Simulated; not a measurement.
# Cs2Lu2Cd2Te6, a composed functional: a self-consistent calculation at fixed positions

Program: an electronic-structure code (development build), plane waves with its own PAW datasets. The cell is strained, with displaced atoms. It was generated, and needn't be a real material.

## Input

Lengths are in Å, energies in eV and positions fractional. Keys for the starting density, mixing and convergence are left out.

```yaml
crystal:
  lattice:
    - [4.353282, 0.006972, -0.030833]
    - [2.16343, -8.173431, -4.5e-05]
    - [0.080983, 0.021307, -11.419645]
  atoms:
    - { symbol: Cs, position: [0.733894, 0.497419, 0.242017] }
    - { symbol: Cs, position: [0.295481, 0.48052, 0.746847] }
    - { symbol: Lu, position: [0.992593, 0.979141, 0.485499] }
    - { symbol: Lu, position: [0.968718, 0.012884, 0.985729] }
    - { symbol: Cd, position: [0.427353, 0.100838, 0.26632] }
    - { symbol: Cd, position: [0.575237, 0.92531, 0.761295] }
    - { symbol: Te, position: [0.350037, 0.279742, 0.463605] }
    - { symbol: Te, position: [0.630532, 0.757549, 0.961279] }
    - { symbol: Te, position: [0.584163, 0.758614, 0.55477] }
    - { symbol: Te, position: [0.334697, 0.239929, 0.047478] }
    - { symbol: Te, position: [0.124839, 0.8374, 0.248261] }
    - { symbol: Te, position: [0.919353, 0.109781, 0.762306] }
kpoints:
  mp_grid: { grid: [4, 3, 2], shift: [0.0, 0.5, 0.0] }
magnetization:
  spin_polarized: false
scf:
  occupations: { method: fermi_dirac }
  lower_state_search: "off"
hamiltonian:
  pseudopotentials: { kind: paw }
  xc:
    exchange: { pbe: { weight: 1.0, kappa: 1.046, mu: 0.1136 } }
    correlation: lyp
basis:
  ecutwfc: 420
```

## Result

- Free energy: -97884.7590 eV per cell, -8157.0633 eV per atom (its zero depends on the PAW datasets)
- Energy extrapolated to zero smearing: -97884.7588 eV per cell
- Valence electrons: 204
- k-points at the start of the run: 14
- Spin: not polarised

Electrons near each atom are the smooth valence density's integral over a sphere (radii in Å: Cs 1.40, Lu 1.40, Cd 1.40, Te 1.40). The spheres may overlap, only waves up to 11 Å⁻¹ are summed, and the values aren't ionic charges.

| Atom | Electrons |
|---|---|
| Cs 1 | 6.70 |
| Cs 2 | 6.68 |
| Lu 3 | 22.78 |
| Lu 4 | 22.94 |
| Cd 5 | 18.79 |
| Cd 6 | 19.04 |
| Te 7 | 14.17 |
| Te 8 | 14.25 |
| Te 9 | 14.27 |
| Te 10 | 14.27 |
| Te 11 | 14.20 |
| Te 12 | 14.45 |

Long-wave Fourier components of the smooth valence density, as its integral over the cell times exp(-iG·r), in electrons:

| h k l | d, Å | Re | Im |
|---|---|---|---|
| 0 0 1 | 11.419 | 1.20 | 0.83 |
| 0 1 0 | 8.177 | 82.1 | 0.99 |
| 0 1 -1 | 6.660 | 16.1 | -9.03 |
| 0 1 1 | 6.636 | -8.32 | 2.74 |
| 0 0 2 | 5.709 | 15.0 | 11.0 |
| 0 1 -2 | 4.689 | 4.46 | -12.3 |
| 0 1 2 | 4.673 | 9.73 | 13.2 |
| 1 0 0 | 4.210 | -3.58 | -2.56 |
| 1 1 0 | 4.203 | -2.00 | 5.70 |
| 0 2 0 | 4.088 | 12.9 | 5.11 |
| 1 0 1 | 3.969 | -24.3 | 6.18 |
| 1 1 1 | 3.961 | 4.01 | -2.66 |
| 1 0 -1 | 3.931 | 31.8 | 7.99 |
| 1 1 -1 | 3.928 | -10.0 | -3.87 |

This state isn't known to be the ground state.
